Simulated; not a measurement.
# Ag2Ir4, r2SCAN: a self-consistent calculation at fixed positions

Program: an electronic-structure code (development build), plane waves with its own PAW datasets. The cell is a known structure type with other elements put in, then strained and with its atoms displaced. It was generated, and needn't be a real material.

## Input

Lengths are in Å, energies in eV and positions fractional. Keys for the starting density, mixing and convergence are left out.

```yaml
crystal:
  lattice:
    - [0.036577, 3.692413, 3.538881]
    - [3.654081, 0.036317, 3.53914]
    - [3.705935, 3.744527, -0.015537]
  atoms:
    - { symbol: Ag, position: [0.027267, 0.96341, 0.982786] }
    - { symbol: Ag, position: [0.310714, 0.209289, 0.25751] }
    - { symbol: Ir, position: [0.61672, 0.636255, 0.583284] }
    - { symbol: Ir, position: [0.159398, 0.630233, 0.590647] }
    - { symbol: Ir, position: [0.626202, 0.64152, 0.092012] }
    - { symbol: Ir, position: [0.593406, 0.132795, 0.591519] }
kpoints:
  mp_grid: { grid: [4, 4, 4], shift: [0.5, 0.0, 0.0] }
magnetization:
  spin_polarized: false
scf:
  occupations: { method: gaussian, width: 0.0871 }
  lower_state_search: "off"
hamiltonian:
  pseudopotentials: { kind: paw }
  xc: r2scan
basis:
  ecutwfc: 500
```

## Result

- Free energy: -62998.4530 eV per cell, -10499.7422 eV per atom (its zero depends on the PAW datasets)
- Energy extrapolated to zero smearing: -62998.4355 eV per cell
- Valence electrons: 106
- k-points at the start of the run: 32
- Spin: not polarised

Electrons near each atom are the smooth valence density's integral over a sphere (radii in Å: Ag 1.40, Ir 1.40). The spheres may overlap, only waves up to 11 Å⁻¹ are summed, and the values aren't ionic charges.

| Atom | Electrons |
|---|---|
| Ag 1 | 18.10 |
| Ag 2 | 18.19 |
| Ir 3 | 16.37 |
| Ir 4 | 16.40 |
| Ir 5 | 16.25 |
| Ir 6 | 16.35 |

Long-wave Fourier components of the smooth valence density, as its integral over the cell times exp(-iG·r), in electrons:

| h k l | d, Å | Re | Im |
|---|---|---|---|
| 0 0 1 | 4.242 | -7.38 | -0.38 |
| 1 1 1 | 4.217 | 1.53 | -1.71 |
| 0 1 0 | 4.164 | 2.17 | 8.06 |
| 1 0 0 | 4.164 | -12.7 | -2.82 |
| 1 0 1 | 3.700 | 7.32 | 6.39 |
| 0 1 1 | 3.661 | 0.80 | 2.00 |
| 1 1 0 | 3.547 | -0.25 | 2.15 |
| 1 1 2 | 2.634 | 21.9 | 0.00 |
| 1 -1 0 | 2.571 | 19.4 | -9.61 |
| 0 1 -1 | 2.566 | 21.5 | 4.63 |
| 2 1 1 | 2.555 | 19.7 | -1.12 |
| 1 0 -1 | 2.553 | 21.8 | -3.18 |
| 1 2 1 | 2.542 | 21.5 | 0.59 |
| 1 0 2 | 2.238 | 15.5 | 23.2 |

This state isn't known to be the ground state.
